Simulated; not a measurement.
# Mn2I4O2, PBE: a self-consistent calculation at fixed positions

Program: an electronic-structure code (development build), plane waves with its own PAW datasets. The cell is a known structure type with other elements put in, then strained and with its atoms displaced. It was generated, and needn't be a real material.

## Input

Lengths are in Å, energies in eV and positions fractional. Keys for the starting density, mixing and convergence are left out.

```yaml
crystal:
  lattice:
    - [-0.014075, 3.773824, -0.050616]
    - [7.584413, -1.914796, 0.042899]
    - [1.939425, 0.08716, -7.222236]
  atoms:
    - { symbol: Mn, position: [0.006531, 0.998755, 0.697104] }
    - { symbol: Mn, position: [0.987199, 0.995884, 0.288296] }
    - { symbol: I, position: [0.130105, 0.252433, 0.930381] }
    - { symbol: I, position: [0.882492, 0.739302, 0.068127] }
    - { symbol: I, position: [0.156925, 0.305525, 0.407403] }
    - { symbol: I, position: [0.854076, 0.692779, 0.587525] }
    - { symbol: O, position: [0.493797, 0.990108, 0.708839] }
    - { symbol: O, position: [0.512781, 0.998398, 0.29948] }
kpoints:
  mp_grid: { grid: [5, 3, 3], shift: [0.5, 0.0, 0.5] }
magnetization:
  spin_polarized: false
scf:
  occupations: { method: fermi_dirac }
  lower_state_search: "off"
hamiltonian:
  pseudopotentials: { kind: paw }
  xc: pbe
basis:
  ecutwfc: 420
```

## Result

- Free energy: -38982.2825 eV per cell, -4872.7853 eV per atom (its zero depends on the PAW datasets)
- Energy extrapolated to zero smearing: -38982.0988 eV per cell
- Valence electrons: 110
- k-points at the start of the run: 23
- Spin: not polarised

Electrons near each atom are the smooth valence density's integral over a sphere (radii in Å: Mn 1.40, I 1.40, O 0.95). The spheres may overlap, only waves up to 11 Å⁻¹ are summed, and the values aren't ionic charges.

| Atom | Electrons |
|---|---|
| Mn 1 | 14.71 |
| Mn 2 | 14.77 |
| I 3 | 15.00 |
| I 4 | 15.00 |
| I 5 | 15.03 |
| I 6 | 15.04 |
| O 7 | 5.53 |
| O 8 | 5.55 |

Long-wave Fourier components of the smooth valence density, as its integral over the cell times exp(-iG·r), in electrons:

| h k l | d, Å | Re | Im |
|---|---|---|---|
| 0 1 0 | 7.322 | 27.3 | 0.79 |
| 0 0 1 | 7.225 | -9.02 | -0.56 |
| 0 1 1 | 5.967 | -5.72 | -0.28 |
| 0 1 -1 | 4.587 | -1.01 | -0.45 |
| 0 2 1 | 3.668 | -8.04 | -1.25 |
| 1 -1 0 | 3.666 | 41.7 | -0.92 |
| 0 2 0 | 3.661 | -8.72 | 0.07 |
| 1 0 0 | 3.641 | 42.9 | -0.46 |
| 0 1 2 | 3.631 | 6.40 | -0.75 |
| 0 0 2 | 3.612 | -2.11 | -0.87 |
| 1 0 1 | 3.375 | -1.39 | -0.83 |
| 1 -1 -1 | 3.321 | -4.87 | -0.04 |
| 1 -1 1 | 3.219 | 3.55 | -0.86 |
| 1 0 -1 | 3.141 | 0.99 | -0.07 |

This state isn't known to be the ground state.
